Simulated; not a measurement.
# Si2I, r2SCAN: a self-consistent calculation at fixed positions

Program: an electronic-structure code (development build), plane waves with its own PAW datasets. The cell is a crystal's, with a point defect. It was generated, and needn't be a real material.

## Input

Lengths are in Å, energies in eV and positions fractional. Keys for the starting density, mixing and convergence are left out.

```yaml
crystal:
  lattice:
    - [1.959119, 3.342297, 0.033295]
    - [-2.043872, 3.39123, 0.002145]
    - [0.035835, 0.02354, 4.506595]
  atoms:
    - { symbol: Si, position: [0.33622, 0.332284, 0.500811] }
    - { symbol: Si, position: [0.672712, 0.651995, 0.500366] }
    - { symbol: I, position: [0.989713, 0.003106, 0.99397] }
kpoints:
  mp_grid: { grid: [5, 5, 4], shift: [0.0, 0.5, 0.0] }
magnetization:
  spin_polarized: false
scf:
  occupations: { method: fermi_dirac, width: 0.0175 }
  lower_state_search: "off"
hamiltonian:
  pseudopotentials: { kind: paw }
  xc: r2scan
basis:
  ecutwfc: 500
```

## Result

- Free energy: -8803.9897 eV per cell, -2934.6632 eV per atom (its zero depends on the PAW datasets)
- Energy extrapolated to zero smearing: -8803.9890 eV per cell
- Valence electrons: 25
- k-points at the start of the run: 51
- Spin: not polarised

Electrons near each atom are the smooth valence density's integral over a sphere (radii in Å: Si 1.40, I 1.40). The spheres may overlap, only waves up to 11 Å⁻¹ are summed, and the values aren't ionic charges.

| Atom | Electrons |
|---|---|
| Si 1 | 3.57 |
| Si 2 | 3.57 |
| I 3 | 15.11 |

Long-wave Fourier components of the smooth valence density, as its integral over the cell times exp(-iG·r), in electrons:

| h k l | d, Å | Re | Im |
|---|---|---|---|
| 0 0 1 | 4.506 | 8.61 | 0.51 |
| 0 1 0 | 3.478 | 9.72 | -0.30 |
| 1 0 0 | 3.403 | 9.71 | 0.76 |
| 1 1 0 | 3.366 | 9.74 | 0.47 |
| 0 1 -1 | 2.764 | 10.3 | -0.49 |
| 0 1 1 | 2.742 | 10.2 | 0.21 |
| 1 0 1 | 2.741 | 10.0 | 0.93 |
| 1 1 1 | 2.711 | 9.91 | 0.78 |
| 1 0 -1 | 2.691 | 9.89 | 0.23 |
| 1 1 -1 | 2.683 | 9.82 | 0.08 |
| 0 0 2 | 2.253 | 8.33 | 0.56 |
| 1 -1 0 | 2.001 | 6.27 | 0.55 |
| 1 2 0 | 1.978 | 6.11 | 0.15 |
| 2 1 0 | 1.937 | 5.79 | 0.67 |

This state isn't known to be the ground state.
